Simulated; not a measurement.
# BiS, a composed functional: a self-consistent calculation at fixed positions

Program: an electronic-structure code (development build), plane waves with its own PAW datasets. The cell is a known structure type with other elements put in, at an estimated volume. It was generated, and needn't be a real material.

## Input

Lengths are in Å, energies in eV and positions fractional. Keys for the starting density, mixing and convergence are left out.

```yaml
crystal:
  lattice:
    - [0.0, 3.00185, 3.00185]
    - [3.00185, 0.0, 3.00185]
    - [3.00185, 3.00185, 0.0]
  atoms:
    - { symbol: Bi, position: [0.0, 0.0, 0.0] }
    - { symbol: S, position: [0.5, 0.5, 0.5] }
kpoints:
  mp_grid: { grid: [5, 5, 5], shift: [0.0, 0.0, 0.0] }
magnetization:
  spin_polarized: false
scf:
  occupations: { method: fermi_dirac }
  lower_state_search: "off"
hamiltonian:
  pseudopotentials: { kind: paw }
  xc: { exchange: r2scan, correlation: pbe }
basis:
  ecutwfc: 500
```

## Result

- Free energy: -13315.0736 eV per cell, -6657.5368 eV per atom (its zero depends on the PAW datasets)
- Energy extrapolated to zero smearing: -13315.0330 eV per cell
- Valence electrons: 21
- k-points at the start of the run: 10
- Spin: not polarised

Electrons near each atom are the smooth valence density's integral over a sphere (radii in Å: Bi 1.40, S 1.32). The spheres may overlap, only waves up to 11 Å⁻¹ are summed, and the values aren't ionic charges.

| Atom | Electrons |
|---|---|
| Bi 1 | 12.57 |
| S 2 | 5.20 |

Long-wave Fourier components of the smooth valence density, as its integral over the cell times exp(-iG·r), in electrons:

| h k l | d, Å | Re | Im |
|---|---|---|---|
| 0 0 1 | 3.466 | 5.73 | 0.00 |
| 0 1 0 | 3.466 | 5.73 | 0.00 |
| 1 0 0 | 3.466 | 5.73 | 0.00 |
| 1 1 1 | 3.466 | 5.73 | 0.00 |
| 0 1 1 | 3.002 | 10.5 | 0.00 |
| 1 0 1 | 3.002 | 10.5 | 0.00 |
| 1 1 0 | 3.002 | 10.5 | 0.00 |
| 0 1 -1 | 2.123 | 5.91 | 0.00 |
| 1 0 -1 | 2.123 | 5.91 | 0.00 |
| 1 1 2 | 2.123 | 5.91 | 0.00 |
| 1 2 1 | 2.123 | 5.91 | 0.00 |
| 1 -1 0 | 2.123 | 5.91 | 0.00 |
| 2 1 1 | 2.123 | 5.91 | 0.00 |
| 0 1 2 | 1.810 | 3.26 | 0.00 |

This state isn't known to be the ground state.
